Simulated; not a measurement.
# OsO2Na2Cl4, r2SCAN: a self-consistent calculation at fixed positions

Program: an electronic-structure code (development build), plane waves with its own PAW datasets. The cell is a known structure type with other elements put in, at an estimated volume. It was generated, and needn't be a real material.

## Input

Lengths are in Å, energies in eV and positions fractional. Keys for the starting density, mixing and convergence are left out.

```yaml
crystal:
  lattice:
    - [-3.34204631, 3.34204631, 4.18353423]
    - [3.34204631, -3.34204631, 4.18353423]
    - [3.34204631, 3.34204631, -4.18353423]
  atoms:
    - { symbol: Os, position: [0.0, 0.0, 0.0] }
    - { symbol: O, position: [0.212, 0.212, 0.0] }
    - { symbol: O, position: [0.788, 0.788, 0.0] }
    - { symbol: Na, position: [0.75, 0.25, 0.5] }
    - { symbol: Na, position: [0.25, 0.75, 0.5] }
    - { symbol: Cl, position: [0.23, 0.23, 0.46] }
    - { symbol: Cl, position: [0.23, 0.77, 0.0] }
    - { symbol: Cl, position: [0.77, 0.77, 0.54] }
    - { symbol: Cl, position: [0.77, 0.23, 0.0] }
kpoints:
  mp_grid: { grid: [4, 4, 4], shift: [0.0, 0.0, 0.0] }
magnetization:
  spin_polarized: false
scf:
  occupations: { method: fermi_dirac, width: 0.0304 }
  lower_state_search: "off"
hamiltonian:
  pseudopotentials: { kind: paw }
  xc: r2scan
basis:
  ecutwfc: 500
```

## Result

- Free energy: -19850.9840 eV per cell, -2205.6649 eV per atom (its zero depends on the PAW datasets)
- Energy extrapolated to zero smearing: -19850.9840 eV per cell
- Valence electrons: 74
- k-points at the start of the run: 13
- Spin: not polarised

Electrons near each atom are the smooth valence density's integral over a sphere (radii in Å: Os 1.40, O 0.95, Na 1.40, Cl 1.28). The spheres may overlap, only waves up to 11 Å⁻¹ are summed, and the values aren't ionic charges.

| Atom | Electrons |
|---|---|
| Os 1 | 16.38 |
| O 2 | 5.66 |
| O 3 | 5.66 |
| Na 4 | 8.09 |
| Na 5 | 8.09 |
| Cl 6 | 6.44 |
| Cl 7 | 6.44 |
| Cl 8 | 6.44 |
| Cl 9 | 6.44 |

Long-wave Fourier components of the smooth valence density, as its integral over the cell times exp(-iG·r), in electrons:

| h k l | d, Å | Re | Im |
|---|---|---|---|
| 0 1 0 | 5.222 | 18.1 | 0.00 |
| 0 1 -1 | 5.222 | 18.1 | 0.00 |
| 1 0 0 | 5.222 | 18.1 | 0.00 |
| 1 0 -1 | 5.222 | 18.1 | 0.00 |
| 0 0 1 | 4.726 | 8.09 | 0.00 |
| 1 -1 0 | 4.726 | 8.09 | 0.00 |
| 1 1 -1 | 4.184 | 7.37 | 0.00 |
| 1 -1 1 | 3.342 | 17.3 | 0.00 |
| 1 -1 -1 | 3.342 | 17.3 | 0.00 |
| 0 2 -1 | 3.133 | 14.8 | 0.00 |
| 1 1 0 | 3.133 | 14.8 | 0.00 |
| 1 1 -2 | 3.133 | 14.8 | 0.00 |
| 2 0 -1 | 3.133 | 14.8 | 0.00 |
| 0 1 1 | 2.815 | 8.68 | 0.00 |

This state isn't known to be the ground state.
